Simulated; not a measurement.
# Ba4Cr4S8, PBE: a self-consistent calculation at fixed positions

Program: an electronic-structure code (development build), plane waves with its own PAW datasets. The cell is disordered. It was generated, and needn't be a real material.

## Input

Lengths are in Å, energies in eV and positions fractional. Keys for the starting density, mixing and convergence are left out.

```yaml
crystal:
  lattice:
    - [7.524094, -0.341789, 1.466741]
    - [-1.101698, 7.847299, -1.047586]
    - [-0.086989, 1.401004, 6.838332]
  atoms:
    - { symbol: Ba, position: [0.375458, 0.861457, 0.979601] }
    - { symbol: Ba, position: [0.461636, 0.573957, 0.583134] }
    - { symbol: Ba, position: [0.803039, 0.775331, 0.126489] }
    - { symbol: Ba, position: [0.084761, 0.260311, 0.938585] }
    - { symbol: Cr, position: [0.40325, 0.368293, 0.199521] }
    - { symbol: Cr, position: [0.059382, 0.643287, 0.767477] }
    - { symbol: Cr, position: [0.823125, 0.838499, 0.651844] }
    - { symbol: Cr, position: [0.080884, 0.033829, 0.343121] }
    - { symbol: S, position: [0.092807, 0.323582, 0.495646] }
    - { symbol: S, position: [0.743592, 0.139023, 0.630766] }
    - { symbol: S, position: [0.206585, 0.763202, 0.410141] }
    - { symbol: S, position: [0.81576, 0.408277, 0.259527] }
    - { symbol: S, position: [0.671974, 0.192034, 0.979696] }
    - { symbol: S, position: [0.737642, 0.105264, 0.292601] }
    - { symbol: S, position: [0.242326, 0.036456, 0.638743] }
    - { symbol: S, position: [0.471515, 0.223889, 0.763117] }
kpoints:
  mp_grid: { grid: [3, 3, 3], shift: [0.0, 0.5, 0.0] }
magnetization:
  spin_polarized: false
scf:
  occupations: { method: fermi_dirac }
  lower_state_search: "off"
hamiltonian:
  pseudopotentials: { kind: paw }
  xc: pbe
basis:
  ecutwfc: 420
```

## Result

- Free energy: -44516.5607 eV per cell, -2782.2850 eV per atom (its zero depends on the PAW datasets)
- Energy extrapolated to zero smearing: -44516.0300 eV per cell
- Valence electrons: 144
- k-points at the start of the run: 14
- Spin: not polarised

Electrons near each atom are the smooth valence density's integral over a sphere (radii in Å: Ba 1.40, Cr 1.40, S 1.32). The spheres may overlap, only waves up to 11 Å⁻¹ are summed, and the values aren't ionic charges.

| Atom | Electrons |
|---|---|
| Ba 1 | 7.42 |
| Ba 2 | 7.42 |
| Ba 3 | 7.42 |
| Ba 4 | 7.45 |
| Cr 5 | 12.70 |
| Cr 6 | 12.90 |
| Cr 7 | 12.90 |
| Cr 8 | 12.98 |
| S 9 | 5.13 |
| S 10 | 5.21 |
| S 11 | 5.21 |
| S 12 | 5.15 |
| S 13 | 5.32 |
| S 14 | 5.26 |
| S 15 | 5.19 |
| S 16 | 5.36 |

Long-wave Fourier components of the smooth valence density, as its integral over the cell times exp(-iG·r), in electrons:

| h k l | d, Å | Re | Im |
|---|---|---|---|
| 0 1 0 | 7.779 | 10.5 | -2.26 |
| 1 0 0 | 7.383 | 14.6 | -5.25 |
| 0 0 1 | 6.844 | -7.84 | 3.07 |
| 1 -1 0 | 6.059 | 15.7 | -4.02 |
| 1 0 1 | 5.557 | -12.3 | 6.81 |
| 0 1 1 | 5.438 | -23.5 | -6.69 |
| 0 1 -1 | 4.884 | 11.5 | -4.93 |
| 1 1 0 | 4.851 | 5.69 | 19.1 |
| 1 -1 1 | 4.697 | -12.0 | -18.2 |
| 1 0 -1 | 4.612 | -7.52 | -5.28 |
| 1 -1 -1 | 4.392 | -12.5 | 13.0 |
| 1 1 1 | 4.365 | -24.1 | -14.7 |
| 0 2 0 | 3.890 | -12.7 | 3.26 |
| 1 -2 0 | 3.802 | 0.08 | 1.84 |

This state isn't known to be the ground state.
